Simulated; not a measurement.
# Ir4As12, r2SCAN: a self-consistent calculation at fixed positions

Program: an electronic-structure code (development build), plane waves with its own PAW datasets. The cell is a known structure type with other elements put in, at an estimated volume. It was generated, and needn't be a real material.

## Input

Lengths are in Å, energies in eV and positions fractional. Keys for the starting density, mixing and convergence are left out.

```yaml
crystal:
  lattice:
    - [-4.218804, 4.218804, 4.218804]
    - [4.218804, -4.218804, 4.218804]
    - [4.218804, 4.218804, -4.218804]
  atoms:
    - { symbol: Ir, position: [0.5, 0.5, 0.5] }
    - { symbol: Ir, position: [0.0, 0.0, 0.5] }
    - { symbol: Ir, position: [0.5, 0.0, 0.0] }
    - { symbol: Ir, position: [0.0, 0.5, 0.0] }
    - { symbol: As, position: [0.4945, 0.1538, 0.3407] }
    - { symbol: As, position: [0.8131, 0.1538, 0.6593] }
    - { symbol: As, position: [0.5055, 0.8462, 0.6593] }
    - { symbol: As, position: [0.1869, 0.8462, 0.3407] }
    - { symbol: As, position: [0.3407, 0.4945, 0.1538] }
    - { symbol: As, position: [0.6593, 0.8131, 0.1538] }
    - { symbol: As, position: [0.6593, 0.5055, 0.8462] }
    - { symbol: As, position: [0.3407, 0.1869, 0.8462] }
    - { symbol: As, position: [0.1538, 0.3407, 0.4945] }
    - { symbol: As, position: [0.1538, 0.6593, 0.8131] }
    - { symbol: As, position: [0.8462, 0.6593, 0.5055] }
    - { symbol: As, position: [0.8462, 0.3407, 0.1869] }
kpoints:
  mp_grid: { grid: [3, 3, 3], shift: [0.0, 0.0, 0.0] }
magnetization:
  spin_polarized: false
scf:
  occupations: { method: methfessel_paxton, width: 0.0822 }
  lower_state_search: "off"
hamiltonian:
  pseudopotentials: { kind: paw }
  xc: r2scan
basis:
  ecutwfc: 500
```

## Result

- Free energy: -106176.5374 eV per cell, -6636.0336 eV per atom (its zero depends on the PAW datasets)
- Energy extrapolated to zero smearing: -106176.5374 eV per cell
- Valence electrons: 248
- k-points at the start of the run: 4
- Spin: not polarised

Electrons near each atom are the smooth valence density's integral over a sphere (radii in Å: Ir 1.40, As 1.40). The spheres may overlap, only waves up to 11 Å⁻¹ are summed, and the values aren't ionic charges.

| Atom | Electrons |
|---|---|
| Ir 1 | 16.56 |
| Ir 2 | 16.56 |
| Ir 3 | 16.56 |
| Ir 4 | 16.56 |
| As 5 | 14.33 |
| As 6 | 14.33 |
| As 7 | 14.33 |
| As 8 | 14.33 |
| As 9 | 14.33 |
| As 10 | 14.33 |
| As 11 | 14.33 |
| As 12 | 14.33 |
| As 13 | 14.33 |
| As 14 | 14.33 |
| As 15 | 14.33 |
| As 16 | 14.33 |

Long-wave Fourier components of the smooth valence density, as its integral over the cell times exp(-iG·r), in electrons:

| h k l | d, Å | Re | Im |
|---|---|---|---|
| 0 0 1 | 5.966 | -14.8 | 0.00 |
| 0 1 0 | 5.966 | -14.8 | 0.00 |
| 0 1 -1 | 5.966 | -14.8 | 0.00 |
| 1 0 0 | 5.966 | -14.8 | 0.00 |
| 1 0 -1 | 5.966 | -14.8 | 0.00 |
| 1 -1 0 | 5.966 | -14.8 | 0.00 |
| 1 1 -1 | 4.219 | -40.5 | 0.00 |
| 1 -1 1 | 4.219 | -40.5 | 0.00 |
| 1 -1 -1 | 4.219 | -40.5 | 0.00 |
| 0 1 1 | 3.445 | -15.4 | 0.00 |
| 0 1 -2 | 3.445 | -15.4 | 0.00 |
| 0 2 -1 | 3.445 | -15.4 | 0.00 |
| 1 0 1 | 3.445 | -15.4 | 0.00 |
| 1 0 -2 | 3.445 | -15.4 | 0.00 |

This state isn't known to be the ground state.
